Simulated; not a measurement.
# Cu5, r2SCAN: a self-consistent calculation at fixed positions

Program: an electronic-structure code (development build), plane waves with its own PAW datasets. The cell is a crystal's, with a point defect. It was generated, and needn't be a real material.

## Input

Lengths are in Å, energies in eV and positions fractional. Keys for the starting density, mixing and convergence are left out.

```yaml
crystal:
  lattice:
    - [-0.012858, 3.447123, 3.42674]
    - [3.340496, 0.028087, 3.385795]
    - [3.302464, 3.368147, 0.066119]
  atoms:
    - { symbol: Cu, position: [0.250629, 0.246232, 0.245786] }
    - { symbol: Cu, position: [0.615335, 0.640036, 0.626416] }
    - { symbol: Cu, position: [0.12677, 0.608629, 0.630608] }
    - { symbol: Cu, position: [0.630466, 0.6167, 0.121711] }
    - { symbol: Cu, position: [0.62426, 0.124114, 0.613447] }
kpoints:
  mp_grid: { grid: [5, 5, 5], shift: [0.0, 0.0, 0.5] }
magnetization:
  spin_polarized: false
scf:
  occupations: { method: fermi_dirac }
  lower_state_search: "off"
hamiltonian:
  pseudopotentials: { kind: paw }
  xc: r2scan
basis:
  ecutwfc: 500
```

## Result

- Free energy: -33153.9108 eV per cell, -6630.7822 eV per atom (its zero depends on the PAW datasets)
- Energy extrapolated to zero smearing: -33153.8862 eV per cell
- Valence electrons: 95
- k-points at the start of the run: 63
- Spin: not polarised

Electrons near each atom are the smooth valence density's integral over a sphere (radii in Å: Cu 1.40). The spheres may overlap, only waves up to 11 Å⁻¹ are summed, and the values aren't ionic charges.

| Atom | Electrons |
|---|---|
| Cu 1 | 18.25 |
| Cu 2 | 18.70 |
| Cu 3 | 18.70 |
| Cu 4 | 18.75 |
| Cu 5 | 18.72 |

Long-wave Fourier components of the smooth valence density, as its integral over the cell times exp(-iG·r), in electrons:

| h k l | d, Å | Re | Im |
|---|---|---|---|
| 1 0 0 | 3.935 | -23.3 | 6.18 |
| 1 1 1 | 3.915 | -20.9 | -9.16 |
| 0 1 0 | 3.873 | -22.8 | 5.92 |
| 0 0 1 | 3.815 | -22.2 | 6.52 |
| 1 0 1 | 3.392 | -12.4 | -0.30 |
| 1 1 0 | 3.372 | -17.1 | -0.35 |
| 0 1 1 | 3.328 | -18.0 | -0.74 |
| 2 1 1 | 2.430 | 13.1 | 0.94 |
| 1 -1 0 | 2.394 | 12.9 | 1.99 |
| 1 2 1 | 2.378 | 12.9 | 4.74 |
| 1 0 -1 | 2.359 | 12.9 | 0.03 |
| 1 1 2 | 2.357 | 12.8 | 3.10 |
| 0 1 -1 | 2.354 | 12.8 | 1.08 |
| 2 0 1 | 2.066 | 14.7 | 29.6 |

This state isn't known to be the ground state.
